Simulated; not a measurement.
# Si4Rh, PBE: a self-consistent calculation at fixed positions

Program: an electronic-structure code (development build), plane waves with its own PAW datasets. The system is an isolated atom, molecule or cluster in a periodic box.

## Input

Lengths are in Å, energies in eV and positions fractional. Keys for the starting density, mixing and convergence are left out.

```yaml
crystal:
  lattice:
    - [11.519684, 0.0, 0.0]
    - [0.0, 11.88476, 0.0]
    - [0.0, 0.0, 11.324175]
  atoms:
    - { symbol: Si, position: [0.356670158, 0.428341115, 0.484301112] }
    - { symbol: Rh, position: [0.541808622, 0.48503009, 0.464283944], spin: 1 }
    - { symbol: Si, position: [0.643329842, 0.345713962, 0.372041674] }
    - { symbol: Si, position: [0.640213833, 0.520542706, 0.637172023] }
    - { symbol: Si, position: [0.541600913, 0.654286038, 0.362827977] }
kpoints:
  mp_grid: { grid: [1, 1, 1], shift: [0.0, 0.0, 0.0] }
magnetization:
  spin_polarized: true
scf:
  occupations: { method: fermi_dirac }
hamiltonian:
  pseudopotentials: { kind: paw }
  xc: pbe
total_charge: 1
basis:
  ecutwfc: 420
```

## Result

- Free energy: -8932.9412 eV per cell, -1786.5882 eV per atom (its zero depends on the PAW datasets)
- Energy extrapolated to zero smearing: -8932.8243 eV per cell
- Valence electrons: 32
- k-points at the start of the run: 1
- Spin: collinear
- Total spin moment of the cell: about 1.8 μB

Electrons near each atom are the smooth valence density's integral over a sphere (radii in Å: Si 1.40, Rh 1.40). The spheres may overlap, only waves up to 11 Å⁻¹ are summed, and the values aren't ionic charges. The spin moments are the program's own, from other spheres that don't overlap.

| Atom | Electrons | Spin moment, μB |
|---|---|---|
| Si 1 | 2.86 | 0.13 |
| Rh 2 | 16.61 | -0.09 |
| Si 3 | 2.82 | 0.13 |
| Si 4 | 2.79 | 0.13 |
| Si 5 | 2.77 | 0.13 |

Long-wave Fourier components of the smooth valence density, as its integral over the cell times exp(-iG·r), in electrons:

| h k l | d, Å | Re | Im |
|---|---|---|---|
| 0 1 0 | 11.885 | -26.9 | -2.61 |
| 1 0 0 | 11.520 | -25.7 | 7.81 |
| 0 0 1 | 11.324 | -26.3 | -6.46 |
| 1 1 0 | 8.272 | 22.4 | -5.02 |
| 1 -1 0 | 8.272 | 21.7 | -7.37 |
| 0 1 1 | 8.198 | 22.1 | 6.78 |
| 0 1 -1 | 8.198 | 23.5 | -1.44 |
| 1 0 1 | 8.076 | 22.9 | 0.38 |
| 1 0 -1 | 8.076 | 20.4 | -11.2 |
| 1 1 1 | 6.679 | -19.6 | -2.13 |
| 1 1 -1 | 6.679 | -18.8 | 8.07 |
| 1 -1 1 | 6.679 | -19.1 | 3.06 |
| 1 -1 -1 | 6.679 | -18.8 | 9.01 |
| 0 2 0 | 5.942 | 17.3 | 4.25 |

This state isn't known to be the ground state.
